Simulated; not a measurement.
# P3Cu3Ca3, a composed functional: a self-consistent calculation at fixed positions

Program: an electronic-structure code (development build), plane waves with its own PAW datasets. The cell is a crystal's, with a point defect. It was generated, and needn't be a real material.

## Input

Lengths are in Å, energies in eV and positions fractional. Keys for the starting density, mixing and convergence are left out.

```yaml
crystal:
  lattice:
    - [6.734027, -0.134131, -0.077348]
    - [-3.483174, 6.049869, 0.046487]
    - [-0.045827, 0.005345, 4.021071]
  atoms:
    - { symbol: P, position: [0.340008, 0.668284, 0.005076] }
    - { symbol: P, position: [0.661332, 0.310496, 0.016905] }
    - { symbol: Cu, position: [0.249513, 0.011387, 0.027234] }
    - { symbol: P, position: [0.750097, 0.750001, 0.989024] }
    - { symbol: Cu, position: [0.000704, 0.265881, 0.995393] }
    - { symbol: Ca, position: [0.568065, 0.978157, 0.489248] }
    - { symbol: Ca, position: [0.425087, 0.41166, 0.503985] }
    - { symbol: Ca, position: [0.999427, 0.594204, 0.465545] }
    - { symbol: Cu, position: [0.008738, 0.009243, 0.529068] }
kpoints:
  mp_grid: { grid: [3, 3, 5], shift: [0.0, 0.5, 0.5] }
magnetization:
  spin_polarized: false
scf:
  occupations: { method: fermi_dirac }
  lower_state_search: "off"
hamiltonian:
  pseudopotentials: { kind: paw }
  xc: { exchange: slater, correlation: lda }
basis:
  ecutwfc: 420
```

## Result

- Free energy: -27167.7451 eV per cell, -3018.6383 eV per atom (its zero depends on the PAW datasets)
- Energy extrapolated to zero smearing: -27167.6966 eV per cell
- Valence electrons: 102
- k-points at the start of the run: 23
- Spin: not polarised

Electrons near each atom are the smooth valence density's integral over a sphere (radii in Å: P 1.39, Cu 1.40, Ca 1.40). The spheres may overlap, only waves up to 11 Å⁻¹ are summed, and the values aren't ionic charges.

| Atom | Electrons |
|---|---|
| P 1 | 4.58 |
| P 2 | 4.57 |
| Cu 3 | 18.48 |
| P 4 | 4.32 |
| Cu 5 | 18.43 |
| Ca 6 | 8.65 |
| Ca 7 | 8.63 |
| Ca 8 | 8.59 |
| Cu 9 | 18.53 |

Long-wave Fourier components of the smooth valence density, as the integral over the cell of the density times exp(-iG·r), in electrons:

| h k l | d, Å | Re | Im |
|---|---|---|---|
| 0 1 0 | 5.979 | 24.4 | -14.8 |
| 1 -1 0 | 5.965 | 11.3 | -0.61 |
| 1 0 0 | 5.768 | 24.4 | -15.1 |
| 0 0 1 | 4.020 | 4.10 | -1.37 |
| 1 -2 0 | 3.490 | -0.25 | -6.63 |
| 1 1 0 | 3.372 | 7.05 | -21.5 |
| 1 -1 -1 | 3.367 | -7.86 | -3.58 |
| 2 -1 0 | 3.364 | -4.17 | 4.15 |
| 0 1 1 | 3.339 | 1.68 | -13.4 |
| 0 1 -1 | 3.333 | -0.29 | -15.1 |
| 1 0 -1 | 3.327 | 5.20 | -14.1 |
| 1 -1 1 | 3.301 | -15.2 | 5.34 |
| 1 0 1 | 3.270 | 0.82 | -9.56 |
| 0 2 0 | 2.990 | 20.6 | 0.18 |

This state isn't known to be the ground state.
